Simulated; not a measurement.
# Se2K3NaN8, a composed functional: a self-consistent calculation at fixed positions

Program: an electronic-structure code (development build), plane waves with its own PAW datasets. The cell is a known structure type with other elements put in, then strained and with its atoms displaced. It was generated, and needn't be a real material.

## Input

Lengths are in Å, energies in eV and positions fractional. Keys for the starting density, mixing and convergence are left out.

```yaml
crystal:
  lattice:
    - [5.769124, -0.012242, 0.04726]
    - [-2.895163, 5.114797, -0.008425]
    - [0.060432, 0.022451, 7.559718]
  atoms:
    - { symbol: Se, position: [0.323355, 0.66787, 0.276567] }
    - { symbol: Se, position: [0.674494, 0.345686, 0.729623] }
    - { symbol: K, position: [0.339011, 0.674825, 0.824687] }
    - { symbol: K, position: [0.658524, 0.334857, 0.169964] }
    - { symbol: K, position: [0.991853, 0.992026, 0.513905] }
    - { symbol: Na, position: [0.992255, 0.976728, 0.008836] }
    - { symbol: "N", position: [0.346068, 0.665593, 0.485036] }
    - { symbol: "N", position: [0.644723, 0.324907, 0.52153] }
    - { symbol: "N", position: [0.203755, 0.373684, 0.19143] }
    - { symbol: "N", position: [0.610647, 0.802028, 0.194226] }
    - { symbol: "N", position: [0.183941, 0.810648, 0.204111] }
    - { symbol: "N", position: [0.368305, 0.174095, 0.808591] }
    - { symbol: "N", position: [0.806038, 0.626597, 0.793831] }
    - { symbol: "N", position: [0.812421, 0.172645, 0.798513] }
kpoints:
  mp_grid: { grid: [4, 4, 3], shift: [0.0, 0.0, 0.5] }
magnetization:
  spin_polarized: false
scf:
  occupations: { method: fermi_dirac }
  lower_state_search: "off"
hamiltonian:
  pseudopotentials: { kind: paw }
  xc: { exchange: { slater: 0.65, rpbe: 0.35 }, correlation: pbe }
basis:
  ecutwfc: 420
```

## Result

- Free energy: -19714.1964 eV per cell, -1408.1569 eV per atom (its zero depends on the PAW datasets)
- Energy extrapolated to zero smearing: -19713.9404 eV per cell
- Valence electrons: 108
- k-points at the start of the run: 26
- Spin: not polarised

Electrons near each atom are the smooth valence density's integral over a sphere (radii in Å: Se 1.40, K 1.40, Na 1.40, N 1.02). The spheres may overlap, only waves up to 11 Å⁻¹ are summed, and the values aren't ionic charges.

| Atom | Electrons |
|---|---|
| Se 1 | 19.15 |
| Se 2 | 18.88 |
| K 3 | 7.88 |
| K 4 | 7.87 |
| K 5 | 7.84 |
| Na 6 | 8.47 |
| N 7 | 4.93 |
| N 8 | 4.92 |
| N 9 | 4.83 |
| N 10 | 5.02 |
| N 11 | 5.13 |
| N 12 | 4.84 |
| N 13 | 5.18 |
| N 14 | 4.81 |

Long-wave Fourier components of the smooth valence density, as its integral over the cell times exp(-iG·r), in electrons:

| h k l | d, Å | Re | Im |
|---|---|---|---|
| 0 0 1 | 7.559 | 3.29 | 0.74 |
| 0 1 0 | 5.109 | -9.42 | 2.75 |
| 1 -1 0 | 5.032 | -8.19 | -1.66 |
| 1 0 0 | 5.014 | -10.0 | -0.03 |
| 0 1 1 | 4.244 | 25.0 | 0.26 |
| 0 1 -1 | 4.221 | -16.3 | -0.09 |
| 1 0 1 | 4.212 | -18.7 | 0.72 |
| 1 -1 1 | 4.211 | 24.6 | -0.33 |
| 1 -1 -1 | 4.168 | -16.1 | -1.74 |
| 1 0 -1 | 4.146 | 26.8 | -0.13 |
| 0 0 2 | 3.779 | -27.7 | -1.88 |
| 0 1 2 | 3.047 | 12.3 | -0.76 |
| 1 0 2 | 3.043 | 29.4 | -1.10 |
| 1 -1 2 | 3.038 | 12.6 | -2.25 |

This state isn't known to be the ground state.
